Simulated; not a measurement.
# F6KAgCs2, r2SCAN with spin-orbit coupling: a self-consistent calculation at fixed positions

Program: an electronic-structure code (development build), plane waves with its own PAW datasets. The cell is strained, with displaced atoms. It was generated, and needn't be a real material.

## Input

Lengths are in Å, energies in eV and positions fractional. Keys for the starting density, mixing and convergence are left out.

```yaml
crystal:
  lattice:
    - [-0.10918, 4.520235, 4.585782]
    - [4.363896, -0.018291, 4.494893]
    - [4.519482, 4.584933, -0.173878]
  atoms:
    - { symbol: F, position: [0.750412, 0.246308, 0.22407] }
    - { symbol: F, position: [0.238392, 0.769428, 0.224497] }
    - { symbol: F, position: [0.222039, 0.762776, 0.769992] }
    - { symbol: F, position: [0.777689, 0.227413, 0.784011] }
    - { symbol: F, position: [0.213787, 0.263856, 0.767006] }
    - { symbol: F, position: [0.740411, 0.776323, 0.234324] }
    - { symbol: K, position: [0.516651, 0.443759, 0.517568] }
    - { symbol: Ag, position: [0.976246, 0.978469, 0.03651] }
    - { symbol: Cs, position: [0.267713, 0.242475, 0.242579] }
    - { symbol: Cs, position: [0.793661, 0.698997, 0.7346] }
kpoints:
  mp_grid: { grid: [4, 4, 4], shift: [0.5, 0.5, 0.0] }
magnetization:
  noncollinear: true
  spin_orbit: true
scf:
  occupations: { method: fermi_dirac, width: 0.0507 }
hamiltonian:
  pseudopotentials: { kind: paw_fr }
  xc: r2scan
basis:
  ecutwfc: 500
```

## Result

- Free energy: -25347.5558 eV per cell, -2534.7556 eV per atom (its zero depends on the PAW datasets)
- Energy extrapolated to zero smearing: -25347.5023 eV per cell
- Valence electrons: 88
- k-points at the start of the run: 32
- Spin: spinor wavefunctions, with every site's spin moment under 0.01 μB

Electrons near each atom are the smooth valence density's integral over a sphere (radii in Å: F 0.96, K 1.40, Ag 1.40, Cs 1.40). The spheres may overlap, only waves up to 11 Å⁻¹ are summed, and the values aren't ionic charges.

| Atom | Electrons |
|---|---|
| F 1 | 6.70 |
| F 2 | 6.67 |
| F 3 | 6.65 |
| F 4 | 6.68 |
| F 5 | 6.68 |
| F 6 | 6.70 |
| K 7 | 8.01 |
| Ag 8 | 18.05 |
| Cs 9 | 6.69 |
| Cs 10 | 6.70 |

Long-wave Fourier components of the smooth valence density, as the integral over the cell of the density times exp(-iG·r), in electrons:

| h k l | d, Å | Re | Im |
|---|---|---|---|
| 0 0 1 | 5.417 | 14.1 | -2.86 |
| 1 0 0 | 5.316 | 13.7 | 3.06 |
| 0 1 0 | 5.176 | 10.5 | -0.66 |
| 1 1 1 | 5.150 | 13.9 | -0.11 |
| 1 1 0 | 4.621 | 23.3 | 6.07 |
| 1 0 1 | 4.561 | 24.6 | 2.71 |
| 0 1 1 | 4.490 | 24.5 | -4.22 |
| 1 0 -1 | 3.318 | 13.7 | 0.32 |
| 0 1 -1 | 3.275 | 13.3 | 8.35 |
| 2 1 1 | 3.218 | 14.1 | 3.28 |
| 1 1 2 | 3.215 | 14.7 | -1.15 |
| 1 -1 0 | 3.185 | 12.7 | -2.17 |
| 1 2 1 | 3.131 | 12.2 | 6.53 |
| 1 1 -1 | 2.838 | 7.32 | 4.20 |

A later search on this cell and these settings reached a state 53 meV per atom lower, so the state above isn't the ground state.
